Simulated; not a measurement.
# OLa, PBE: a self-consistent calculation at fixed positions

Program: an electronic-structure code (development build), plane waves with its own PAW datasets. The cell is a known structure type with other elements put in, at an estimated volume. It was generated, and needn't be a real material.

## Input

Lengths are in Å, energies in eV and positions fractional. Keys for the starting density, mixing and convergence are left out.

```yaml
crystal:
  lattice:
    - [3.326563, 0.0, 0.0]
    - [0.0, 3.326563, 0.0]
    - [0.0, 0.0, 3.69267]
  atoms:
    - { symbol: O, position: [0.0, 0.0, 0.0] }
    - { symbol: La, position: [0.5, 0.5, 0.5] }
kpoints:
  mp_grid: { grid: [5, 5, 5], shift: [0.0, 0.0, 0.0] }
magnetization:
  spin_polarized: false
scf:
  occupations: { method: fermi_dirac }
  lower_state_search: "off"
hamiltonian:
  pseudopotentials: { kind: paw }
  xc: pbe
basis:
  ecutwfc: 420
```

## Result

- Free energy: -6818.8527 eV per cell, -3409.4263 eV per atom (its zero depends on the PAW datasets)
- Energy extrapolated to zero smearing: -6818.8343 eV per cell
- Valence electrons: 17
- k-points at the start of the run: 18
- Spin: not polarised

Electrons near each atom are the smooth valence density's integral over a sphere (radii in Å: O 0.95, La 1.40). The spheres may overlap, only waves up to 11 Å⁻¹ are summed, and the values aren't ionic charges.

| Atom | Electrons |
|---|---|
| O 1 | 5.46 |
| La 2 | 8.23 |

Long-wave Fourier components of the smooth valence density, as its integral over the cell times exp(-iG·r), in electrons:

| h k l | d, Å | Re | Im |
|---|---|---|---|
| 0 0 1 | 3.693 | -0.42 | 0.00 |
| 0 1 0 | 3.327 | 0.13 | 0.00 |
| 1 0 0 | 3.327 | 0.13 | 0.00 |
| 0 1 1 | 2.472 | 6.55 | 0.00 |
| 0 1 -1 | 2.472 | 6.55 | 0.00 |
| 1 0 1 | 2.472 | 6.55 | 0.00 |
| 1 0 -1 | 2.472 | 6.55 | 0.00 |
| 1 1 0 | 2.352 | 5.92 | 0.00 |
| 1 -1 0 | 2.352 | 5.92 | 0.00 |
| 1 1 1 | 1.984 | 1.57 | 0.00 |
| 1 1 -1 | 1.984 | 1.57 | 0.00 |
| 1 -1 1 | 1.984 | 1.57 | 0.00 |
| 1 -1 -1 | 1.984 | 1.57 | 0.00 |
| 0 0 2 | 1.846 | 3.68 | 0.00 |

This state isn't known to be the ground state.
